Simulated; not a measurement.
# As4Te6, PBE: a self-consistent calculation at fixed positions

Program: an electronic-structure code (development build), plane waves with its own PAW datasets. The cell is strained, with displaced atoms. It was generated, and needn't be a real material.

## Input

Lengths are in Å, energies in eV and positions fractional. Keys for the starting density, mixing and convergence are left out.

```yaml
crystal:
  lattice:
    - [0.005749, 3.950366, 0.005527]
    - [7.010765, -1.964919, 0.038141]
    - [0.796986, -0.012308, -9.639865]
  atoms:
    - { symbol: As, position: [0.58364, 0.231101, 0.556849] }
    - { symbol: As, position: [0.385407, 0.784181, 0.453725] }
    - { symbol: As, position: [0.193047, 0.412868, 0.851103] }
    - { symbol: As, position: [0.782719, 0.5877, 0.14712] }
    - { symbol: Te, position: [0.037425, 0.088995, 0.706916] }
    - { symbol: Te, position: [0.934304, 0.925308, 0.29337] }
    - { symbol: Te, position: [0.758405, 0.541879, 0.657923] }
    - { symbol: Te, position: [0.182053, 0.421717, 0.343103] }
    - { symbol: Te, position: [0.381499, 0.752267, 0.952265] }
    - { symbol: Te, position: [0.591719, 0.240484, 0.049674] }
kpoints:
  mp_grid: { grid: [5, 3, 2], shift: [0.5, 0.0, 0.0] }
magnetization:
  spin_polarized: false
scf:
  occupations: { method: fermi_dirac, width: 0.0572 }
  lower_state_search: "off"
hamiltonian:
  pseudopotentials: { kind: paw }
  xc: pbe
basis:
  ecutwfc: 420
```

## Result

- Free energy: -61303.1951 eV per cell, -6130.3195 eV per atom (its zero depends on the PAW datasets)
- Energy extrapolated to zero smearing: -61303.1948 eV per cell
- Valence electrons: 156
- k-points at the start of the run: 16
- Spin: not polarised

Electrons near each atom are the smooth valence density's integral over a sphere (radii in Å: As 1.40, Te 1.40). The spheres may overlap, only waves up to 11 Å⁻¹ are summed, and the values aren't ionic charges.

| Atom | Electrons |
|---|---|
| As 1 | 14.13 |
| As 2 | 13.87 |
| As 3 | 13.95 |
| As 4 | 13.87 |
| Te 5 | 14.18 |
| Te 6 | 14.10 |
| Te 7 | 14.17 |
| Te 8 | 14.03 |
| Te 9 | 14.06 |
| Te 10 | 14.04 |

Long-wave Fourier components of the smooth valence density, as its integral over the cell times exp(-iG·r), in electrons:

| h k l | d, Å | Re | Im |
|---|---|---|---|
| 0 0 1 | 9.644 | -5.87 | 0.88 |
| 0 1 0 | 6.993 | -19.3 | -4.30 |
| 0 1 1 | 5.880 | 6.46 | -0.12 |
| 0 1 -1 | 5.466 | -24.6 | 3.95 |
| 0 0 2 | 4.822 | 1.89 | -1.54 |
| 0 1 2 | 4.120 | -12.9 | 4.11 |
| 0 1 -2 | 3.835 | 14.0 | 1.42 |
| 1 0 0 | 3.805 | -3.34 | 0.06 |
| 1 -1 0 | 3.799 | 0.52 | 0.41 |
| 1 -1 -1 | 3.563 | 1.15 | 1.00 |
| 1 0 1 | 3.561 | 2.69 | -2.01 |
| 1 0 -1 | 3.518 | -9.93 | 1.62 |
| 1 -1 1 | 3.506 | -5.21 | -0.03 |
| 0 2 0 | 3.497 | -5.89 | 3.48 |

This state isn't known to be the ground state.
